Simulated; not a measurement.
# Li4In4S8, r2SCAN: a self-consistent calculation at fixed positions

Program: an electronic-structure code (development build), plane waves with its own PAW datasets. The cell is strained, with displaced atoms. It was generated, and needn't be a real material.

## Input

Lengths are in Å, energies in eV and positions fractional. Keys for the starting density, mixing and convergence are left out.

```yaml
crystal:
  lattice:
    - [6.432136, -0.040054, -0.105005]
    - [-0.042609, 6.961286, -0.191995]
    - [-0.130566, -0.224417, 8.073176]
  atoms:
    - { symbol: Li, position: [0.558514, 0.084889, 0.386787] }
    - { symbol: Li, position: [0.594567, 0.606223, 0.097547] }
    - { symbol: Li, position: [0.077024, 0.891985, 0.621275] }
    - { symbol: Li, position: [0.082901, 0.382028, 0.870893] }
    - { symbol: In, position: [0.037828, 0.419178, 0.365007] }
    - { symbol: In, position: [0.088978, 0.928835, 0.119258] }
    - { symbol: In, position: [0.559394, 0.564959, 0.609738] }
    - { symbol: In, position: [0.586046, 0.068275, 0.871271] }
    - { symbol: S, position: [0.182027, 0.586711, 0.122013] }
    - { symbol: S, position: [0.197641, 0.096659, 0.375122] }
    - { symbol: S, position: [0.695826, 0.406262, 0.860172] }
    - { symbol: S, position: [0.689465, 0.925156, 0.643191] }
    - { symbol: S, position: [0.671401, 0.417005, 0.357283] }
    - { symbol: S, position: [0.683307, 0.866223, 0.127139] }
    - { symbol: S, position: [0.178277, 0.597787, 0.629678] }
    - { symbol: S, position: [0.200194, 0.074702, 0.838856] }
kpoints:
  mp_grid: { grid: [3, 3, 3], shift: [0.5, 0.0, 0.0] }
magnetization:
  spin_polarized: false
scf:
  occupations: { method: fermi_dirac }
  lower_state_search: "off"
hamiltonian:
  pseudopotentials: { kind: paw }
  xc: r2scan
basis:
  ecutwfc: 500
```

## Result

- Free energy: -30530.0225 eV per cell, -1908.1264 eV per atom (its zero depends on the PAW datasets)
- Energy extrapolated to zero smearing: -30530.0225 eV per cell
- Valence electrons: 112
- k-points at the start of the run: 14
- Spin: not polarised

Electrons near each atom are the smooth valence density's integral over a sphere (radii in Å: Li 1.40, In 1.40, S 1.32). The spheres may overlap, only waves up to 11 Å⁻¹ are summed, and the values aren't ionic charges.

| Atom | Electrons |
|---|---|
| Li 1 | 2.78 |
| Li 2 | 3.40 |
| Li 3 | 3.12 |
| Li 4 | 2.84 |
| In 5 | 11.50 |
| In 6 | 11.41 |
| In 7 | 11.47 |
| In 8 | 11.67 |
| S 9 | 5.35 |
| S 10 | 5.41 |
| S 11 | 5.39 |
| S 12 | 5.52 |
| S 13 | 5.47 |
| S 14 | 5.38 |
| S 15 | 5.39 |
| S 16 | 5.38 |

Long-wave Fourier components of the smooth valence density, as the integral over the cell of the density times exp(-iG·r), in electrons:

| h k l | d, Å | Re | Im |
|---|---|---|---|
| 0 0 1 | 8.061 | -0.28 | 0.96 |
| 0 1 0 | 6.953 | 0.00 | 0.55 |
| 1 0 0 | 6.429 | -0.22 | 0.92 |
| 0 1 -1 | 5.416 | 19.5 | -1.01 |
| 0 1 1 | 5.126 | 20.4 | 4.95 |
| 1 0 -1 | 5.109 | 9.45 | 19.5 |
| 1 0 1 | 4.947 | -7.68 | -19.4 |
| 1 -1 0 | 4.753 | -1.54 | -1.70 |
| 1 1 0 | 4.689 | 0.06 | -3.49 |
| 1 1 -1 | 4.166 | 6.32 | 5.63 |
| 1 -1 1 | 4.119 | -4.93 | -6.27 |
| 1 -1 -1 | 4.070 | -1.76 | -5.22 |
| 0 0 2 | 4.030 | -2.56 | -0.23 |
| 1 1 1 | 3.948 | -2.49 | 9.10 |

This state isn't known to be the ground state.
